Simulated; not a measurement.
# Co2TiSn, PBE: a self-consistent calculation at fixed positions

Program: an electronic-structure code (development build), plane waves with its own PAW datasets. The cell is strained, with displaced atoms. It was generated, and needn't be a real material.

## Input

Lengths are in Å, energies in eV and positions fractional. Keys for the starting density, mixing and convergence are left out.

```yaml
crystal:
  lattice:
    - [0.038984, 3.034805, 3.013258]
    - [3.014502, -0.005132, 3.057374]
    - [3.005838, 3.070257, 0.003532]
  atoms:
    - { symbol: Co, position: [0.23808, 0.248394, 0.261906], spin: 3, spin_axis: [1.0, 0.0, 0.0] }
    - { symbol: Co, position: [0.726226, 0.727783, 0.801019], spin: 3, spin_axis: [1.0, 0.0, 0.0] }
    - { symbol: Ti, position: [0.505202, 0.463816, 0.487242], spin: 1, spin_axis: [1.0, 0.0, 0.0] }
    - { symbol: Sn, position: [0.009982, 0.027778, 0.969279] }
kpoints:
  mp_grid: { grid: [5, 5, 5], shift: [0.0, 0.0, 0.0] }
magnetization:
  noncollinear: true
  spin_orbit: false
  spin_spiral: { q: [0.0, 0.0, 0.0] }
scf:
  occupations: { method: fermi_dirac }
hamiltonian:
  pseudopotentials: { kind: paw }
  xc: pbe
basis:
  ecutwfc: 420
```

## Result

- Free energy: -18777.1903 eV per cell, -4694.2976 eV per atom (its zero depends on the PAW datasets)
- Energy extrapolated to zero smearing: -18777.1630 eV per cell
- Valence electrons: 60
- k-points at the start of the run: 63
- Spin: spinor wavefunctions

Electrons near each atom are the smooth valence density's integral over a sphere (radii in Å: Co 1.39, Ti 1.40, Sn 1.40). The spheres may overlap, only waves up to 11 Å⁻¹ are summed, and the values aren't ionic charges. The spin moments are the program's own, under a smooth weight round each atom that overlaps its neighbours', so an atom can show some of a neighbour's spin and they needn't add up to the total. Each is in the spiral's frame at its atom.

| Atom | Electrons | Spin moment (x, y, z), μB |
|---|---|---|
| Co 1 | 16.91 | 0.93, 0.00, 0.00 |
| Co 2 | 16.94 | 0.92, 0.00, 0.00 |
| Ti 3 | 11.16 | -0.02, 0.00, 0.00 |
| Sn 4 | 12.72 | 0.01, 0.00, 0.00 |

Long-wave Fourier components of the smooth valence density, as the integral over the cell of the density times exp(-iG·r), in electrons:

| h k l | d, Å | Re | Im |
|---|---|---|---|
| 0 1 0 | 3.516 | -0.64 | -3.60 |
| 1 1 1 | 3.509 | 0.79 | -2.65 |
| 0 0 1 | 3.502 | 4.18 | 0.45 |
| 1 0 0 | 3.449 | 0.01 | -0.41 |
| 1 0 1 | 3.055 | -9.71 | 3.63 |
| 1 1 0 | 3.033 | -9.61 | -5.24 |
| 0 1 1 | 2.990 | -9.93 | 5.50 |
| 0 1 -1 | 2.167 | 29.9 | 4.12 |
| 1 1 2 | 2.148 | 30.2 | -1.51 |
| 1 2 1 | 2.147 | 30.4 | 2.58 |
| 2 1 1 | 2.138 | 30.8 | 2.69 |
| 1 -1 0 | 2.126 | 30.7 | 0.05 |
| 1 0 -1 | 2.113 | 29.3 | 4.05 |
| 1 0 2 | 1.847 | -3.37 | 1.97 |

This state isn't known to be the ground state.
